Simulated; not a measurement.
# Fe3F18Rb6K3, a composed functional: a self-consistent calculation at fixed positions

Program: an electronic-structure code (development build), plane waves with its own PAW datasets. The cell is a slab in vacuum. It was generated, and needn't be a real material.

## Input

Lengths are in Å, energies in eV and positions fractional. Keys for the starting density, mixing and convergence are left out.

```yaml
crystal:
  lattice:
    - [6.227814, 0.0, 0.0]
    - [-3.150502, 5.375763, 0.0]
    - [0.0, 0.0, 31.26046521]
  atoms:
    - { symbol: Fe, position: [0.703183, 0.312701, 0.40088651] }
    - { symbol: Fe, position: [0.36662, 0.635109, 0.56371938] }
    - { symbol: Fe, position: [0.03251, 0.982671, 0.72809106] }
    - { symbol: F, position: [0.160724, 0.820972, 0.27205354] }
    - { symbol: F, position: [0.846806, 0.164717, 0.44008883] }
    - { symbol: F, position: [0.530994, 0.489009, 0.60064774] }
    - { symbol: F, position: [0.988183, 0.438952, 0.36679071] }
    - { symbol: F, position: [0.670928, 0.781426, 0.52890898] }
    - { symbol: F, position: [0.352979, 0.136749, 0.69204093] }
    - { symbol: F, position: [0.557571, 0.461872, 0.37018796] }
    - { symbol: F, position: [0.235808, 0.775884, 0.53206954] }
    - { symbol: F, position: [0.913776, 0.133134, 0.69566193] }
    - { symbol: F, position: [0.756466, 0.829402, 0.27190894] }
    - { symbol: F, position: [0.429671, 0.16097, 0.43674866] }
    - { symbol: F, position: [0.106742, 0.525186, 0.60180222] }
    - { symbol: F, position: [0.190058, 0.271916, 0.27583131] }
    - { symbol: F, position: [0.843926, 0.583528, 0.43708732] }
    - { symbol: F, position: [0.518999, 0.93816, 0.59661426] }
    - { symbol: F, position: [0.557668, 0.014527, 0.3673866] }
    - { symbol: F, position: [0.243628, 0.37247, 0.5290315] }
    - { symbol: F, position: [0.896095, 0.698633, 0.69534229] }
    - { symbol: Rb, position: [0.686625, 0.281675, 0.27737164] }
    - { symbol: Rb, position: [0.385873, 0.639348, 0.44418775] }
    - { symbol: Rb, position: [0.026631, 0.969797, 0.60778394] }
    - { symbol: Rb, position: [0.031147, 0.94433, 0.36503805] }
    - { symbol: Rb, position: [0.719745, 0.298197, 0.52372025] }
    - { symbol: Rb, position: [0.379329, 0.618886, 0.68531112] }
    - { symbol: K, position: [0.370187, 0.65089, 0.32154807] }
    - { symbol: K, position: [0.067903, 0.98517, 0.48126375] }
    - { symbol: K, position: [0.68952, 0.312882, 0.64903801] }
kpoints:
  mp_grid: { grid: [4, 4, 1], shift: [0.0, 0.5, 0.0] }
magnetization:
  spin_polarized: false
scf:
  occupations: { method: fermi_dirac }
  lower_state_search: "off"
hamiltonian:
  pseudopotentials: { kind: paw }
  xc: { exchange: { rpw86: 0.42, slater: 0.58 }, correlation: vwn5 }
efield:
  axis: 3
  dipole_correction: true
basis:
  ecutwfc: 420
```

## Result

- Free energy: -52001.2236 eV per cell, -1733.3741 eV per atom (its zero depends on the PAW datasets)
- Energy extrapolated to zero smearing: -52000.6690 eV per cell
- Valence electrons: 255
- k-points at the start of the run: 8
- Spin: not polarised

Electrons near each atom are the smooth valence density's integral over a sphere (radii in Å: Fe 1.40, F 0.96, Rb 1.40, K 1.40). The spheres may overlap, only waves up to 11 Å⁻¹ are summed, and the values aren't ionic charges.

| Atom | Electrons |
|---|---|
| Fe 1 | 16.80 |
| Fe 2 | 17.05 |
| Fe 3 | 16.00 |
| F 4 | 6.49 |
| F 5 | 6.67 |
| F 6 | 6.68 |
| F 7 | 6.68 |
| F 8 | 6.67 |
| F 9 | 6.67 |
| F 10 | 6.68 |
| F 11 | 6.73 |
| F 12 | 6.72 |
| F 13 | 6.48 |
| F 14 | 6.71 |
| F 15 | 6.70 |
| F 16 | 6.51 |
| F 17 | 6.71 |
| F 18 | 6.69 |
| F 19 | 6.68 |
| F 20 | 6.73 |
| F 21 | 6.69 |
| Rb 22 | 7.41 |
| Rb 23 | 7.43 |
| Rb 24 | 7.43 |
| Rb 25 | 7.43 |
| Rb 26 | 7.43 |
| Rb 27 | 7.43 |
| K 28 | 7.93 |
| K 29 | 7.92 |
| K 30 | 7.97 |

Long-wave Fourier components of the smooth valence density, as its integral over the cell times exp(-iG·r), in electrons:

| h k l | d, Å | Re | Im |
|---|---|---|---|
| 0 0 1 | 31.261 | -164 | -0.97 |
| 0 0 2 | 15.630 | 5.78 | 0.06 |
| 0 0 3 | 10.420 | 48.0 | -1.42 |
| 0 0 4 | 7.815 | -2.91 | 2.91 |
| 0 0 5 | 6.252 | -13.1 | 7.38 |
| 1 -1 0 | 5.405 | 1.61 | -0.92 |
| 0 1 0 | 5.376 | -2.19 | -0.41 |
| 1 0 0 | 5.373 | -2.54 | 0.82 |
| 1 -1 1 | 5.326 | 5.68 | 15.6 |
| 1 -1 -1 | 5.326 | 15.2 | -25.6 |
| 0 1 1 | 5.298 | 3.40 | 12.1 |
| 0 1 -1 | 5.298 | 24.2 | -11.5 |
| 1 0 1 | 5.295 | 28.1 | 10.2 |
| 1 0 -1 | 5.295 | 0.37 | -13.2 |

This state isn't known to be the ground state.
